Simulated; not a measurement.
# SeCu3, r2SCAN: a self-consistent calculation at fixed positions

Program: an electronic-structure code (development build), plane waves with its own PAW datasets. The cell is a known structure type with other elements put in, then strained and with its atoms displaced. It was generated, and needn't be a real material.

## Input

Lengths are in Å, energies in eV and positions fractional. Keys for the starting density, mixing and convergence are left out.

```yaml
crystal:
  lattice:
    - [3.803646, -0.113998, 0.084306]
    - [-0.113998, 3.861399, 0.068569]
    - [0.084306, 0.068569, 4.044953]
  atoms:
    - { symbol: Se, position: [0.00851, 0.003583, 0.998161] }
    - { symbol: Cu, position: [0.00448, 0.548303, 0.506706] }
    - { symbol: Cu, position: [0.494905, 0.027975, 0.494114] }
    - { symbol: Cu, position: [0.521597, 0.519521, 0.023892] }
kpoints:
  mp_grid: { grid: [5, 5, 5], shift: [0.5, 0.0, 0.0] }
magnetization:
  spin_polarized: false
scf:
  occupations: { method: methfessel_paxton, width: 0.1866 }
  lower_state_search: "off"
hamiltonian:
  pseudopotentials: { kind: paw }
  xc: r2scan
basis:
  ecutwfc: 500
```

## Result

- Free energy: -25371.2002 eV per cell, -6342.8001 eV per atom (its zero depends on the PAW datasets)
- Energy extrapolated to zero smearing: -25371.2008 eV per cell
- Valence electrons: 73
- k-points at the start of the run: 63
- Spin: not polarised

Electrons near each atom are the smooth valence density's integral over a sphere (radii in Å: Se 1.40, Cu 1.40). The spheres may overlap, only waves up to 11 Å⁻¹ are summed, and the values aren't ionic charges.

| Atom | Electrons |
|---|---|
| Se 1 | 15.04 |
| Cu 2 | 18.39 |
| Cu 3 | 18.37 |
| Cu 4 | 18.38 |

Long-wave Fourier components of the smooth valence density, as its integral over the cell times exp(-iG·r), in electrons:

| h k l | d, Å | Re | Im |
|---|---|---|---|
| 0 0 1 | 4.040 | -3.74 | -2.21 |
| 0 1 0 | 3.854 | -3.01 | 3.67 |
| 1 0 0 | 3.796 | -3.50 | 0.54 |
| 0 1 1 | 2.841 | -3.89 | 0.86 |
| 1 0 1 | 2.830 | -3.14 | 5.57 |
| 1 -1 0 | 2.790 | -2.90 | -7.26 |
| 0 1 -1 | 2.739 | -3.87 | -1.42 |
| 1 0 -1 | 2.707 | -3.72 | -1.12 |
| 1 1 0 | 2.626 | -3.31 | 2.14 |
| 1 -1 1 | 2.303 | 45.9 | 3.77 |
| 1 -1 -1 | 2.289 | 45.6 | 7.43 |
| 1 1 1 | 2.260 | 44.1 | -11.4 |
| 1 1 -1 | 2.148 | 43.6 | -7.64 |
| 0 0 2 | 2.020 | 41.8 | -3.35 |

This state isn't known to be the ground state.
